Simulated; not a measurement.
# Ba3Mn2O8, a composed functional: a self-consistent calculation at fixed positions

Program: an electronic-structure code (development build), plane waves with its own PAW datasets. The cell is a known structure type with other elements put in, at an estimated volume. It was generated, and needn't be a real material.

## Input

Lengths are in Å, energies in eV and positions fractional. Keys for the starting density, mixing and convergence are left out.

```yaml
crystal:
  lattice:
    - [5.71168772, 0.0, 0.0]
    - [-2.85584386, 4.94647216, 0.0]
    - [-2.85584386, 1.64882405, 7.03708957]
  atoms:
    - { symbol: Ba, position: [0.0, 0.0, 0.0] }
    - { symbol: Ba, position: [0.79487, 0.20513, 0.3846] }
    - { symbol: Ba, position: [0.20513, 0.79487, 0.6154] }
    - { symbol: Mn, position: [0.40732, 0.59268, 0.22197] }
    - { symbol: Mn, position: [0.59268, 0.40732, 0.77803] }
    - { symbol: O, position: [0.75781, 0.72709, 0.30363] }
    - { symbol: O, position: [0.27291, 0.72709, 0.30363] }
    - { symbol: O, position: [0.27291, 0.24219, 0.30363] }
    - { symbol: O, position: [0.72709, 0.75781, 0.69637] }
    - { symbol: O, position: [0.72709, 0.27291, 0.69637] }
    - { symbol: O, position: [0.24219, 0.27291, 0.69637] }
    - { symbol: O, position: [0.32819, 0.67181, 0.98458] }
    - { symbol: O, position: [0.67181, 0.32819, 0.01542] }
kpoints:
  mp_grid: { grid: [4, 4, 3], shift: [0.5, 0.5, 0.5] }
magnetization:
  spin_polarized: false
scf:
  occupations: { method: fermi_dirac, width: 0.0873 }
  lower_state_search: "off"
hamiltonian:
  pseudopotentials: { kind: paw }
  xc: { exchange: r2scan, correlation: pbesol }
basis:
  ecutwfc: 500
```

## Result

- Free energy: -30309.4657 eV per cell, -2331.4974 eV per atom (its zero depends on the PAW datasets)
- Energy extrapolated to zero smearing: -30309.2729 eV per cell
- Valence electrons: 108
- k-points at the start of the run: 16
- Spin: not polarised

Electrons near each atom are the smooth valence density's integral over a sphere (radii in Å: Ba 1.40, Mn 1.40, O 0.95). The spheres may overlap, only waves up to 11 Å⁻¹ are summed, and the values aren't ionic charges.

| Atom | Electrons |
|---|---|
| Ba 1 | 7.35 |
| Ba 2 | 7.38 |
| Ba 3 | 7.38 |
| Mn 4 | 17.30 |
| Mn 5 | 17.30 |
| O 6 | 5.74 |
| O 7 | 5.74 |
| O 8 | 5.74 |
| O 9 | 5.74 |
| O 10 | 5.74 |
| O 11 | 5.74 |
| O 12 | 5.72 |
| O 13 | 5.72 |

Long-wave Fourier components of the smooth valence density, as its integral over the cell times exp(-iG·r), in electrons:

| h k l | d, Å | Re | Im |
|---|---|---|---|
| 0 0 1 | 7.037 | 0.91 | 0.00 |
| 0 1 0 | 4.816 | -19.0 | 0.00 |
| 1 0 0 | 4.816 | -19.0 | 0.00 |
| 1 -1 -1 | 4.816 | -19.0 | 0.00 |
| 1 0 -1 | 4.479 | 10.5 | 0.00 |
| 1 -1 0 | 4.479 | 10.5 | 0.00 |
| 0 1 1 | 4.479 | 10.5 | 0.00 |
| 1 0 1 | 3.609 | -19.2 | 0.00 |
| 1 -1 -2 | 3.609 | -19.2 | 0.00 |
| 0 1 -1 | 3.609 | -19.2 | 0.00 |
| 0 0 2 | 3.518 | -28.8 | 0.00 |
| 0 1 2 | 3.211 | 22.0 | 0.00 |
| 1 0 -2 | 3.211 | 22.0 | 0.00 |
| 1 -1 1 | 3.211 | 22.0 | 0.00 |

This state isn't known to be the ground state.
